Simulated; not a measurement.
# O3Ti2Sr, r2SCAN: a self-consistent calculation at fixed positions

Program: an electronic-structure code (development build), plane waves with its own PAW datasets. The cell is a known structure type with other elements put in, then strained and with its atoms displaced. It was generated, and needn't be a real material.

## Input

Lengths are in Å, energies in eV and positions fractional. Keys for the starting density, mixing and convergence are left out.

```yaml
crystal:
  lattice:
    - [4.020378, -0.066126, -0.064565]
    - [2.107435, -5.913156, -0.027938]
    - [0.05736, 0.002625, -3.615936]
  atoms:
    - { symbol: O, position: [0.489396, 0.006814, 0.016024] }
    - { symbol: Ti, position: [0.343718, 0.319348, 0.004126] }
    - { symbol: Ti, position: [0.66516, 0.664104, 0.000731] }
    - { symbol: O, position: [0.164752, 0.654982, 0.00314] }
    - { symbol: O, position: [0.837267, 0.337387, 0.001301] }
    - { symbol: Sr, position: [0.994376, 0.999143, 0.506086] }
kpoints:
  mp_grid: { grid: [5, 3, 5], shift: [0.0, 0.0, 0.5] }
magnetization:
  spin_polarized: false
scf:
  occupations: { method: fermi_dirac }
  lower_state_search: "off"
hamiltonian:
  pseudopotentials: { kind: paw }
  xc: r2scan
basis:
  ecutwfc: 500
```

## Result

- Free energy: -10277.8366 eV per cell, -1712.9728 eV per atom (its zero depends on the PAW datasets)
- Energy extrapolated to zero smearing: -10277.7826 eV per cell
- Valence electrons: 52
- k-points at the start of the run: 38
- Spin: not polarised

Electrons near each atom are the smooth valence density's integral over a sphere (radii in Å: O 0.95, Ti 1.40, Sr 1.40). The spheres may overlap, only waves up to 11 Å⁻¹ are summed, and the values aren't ionic charges.

| Atom | Electrons |
|---|---|
| O 1 | 5.79 |
| Ti 2 | 11.69 |
| Ti 3 | 11.46 |
| O 4 | 5.79 |
| O 5 | 5.81 |
| Sr 6 | 8.12 |

Long-wave Fourier components of the smooth valence density, as its integral over the cell times exp(-iG·r), in electrons:

| h k l | d, Å | Re | Im |
|---|---|---|---|
| 0 1 0 | 5.878 | -2.26 | -0.84 |
| 1 1 0 | 3.840 | -3.30 | 0.01 |
| 1 0 0 | 3.764 | -3.09 | 0.08 |
| 0 0 1 | 3.615 | 25.4 | -0.67 |
| 0 1 -1 | 3.082 | -11.9 | -0.60 |
| 0 1 1 | 3.076 | -12.1 | -0.81 |
| 0 2 0 | 2.939 | -2.82 | -1.37 |
| 1 2 0 | 2.853 | 5.31 | 1.00 |
| 1 -1 0 | 2.760 | 4.98 | -1.19 |
| 1 1 1 | 2.672 | -10.8 | 0.27 |
| 1 0 1 | 2.648 | -10.8 | 0.36 |
| 1 1 -1 | 2.594 | -10.7 | -0.95 |
| 1 0 -1 | 2.568 | -10.1 | -0.83 |
| 0 2 -1 | 2.283 | -8.69 | -1.04 |

This state isn't known to be the ground state.
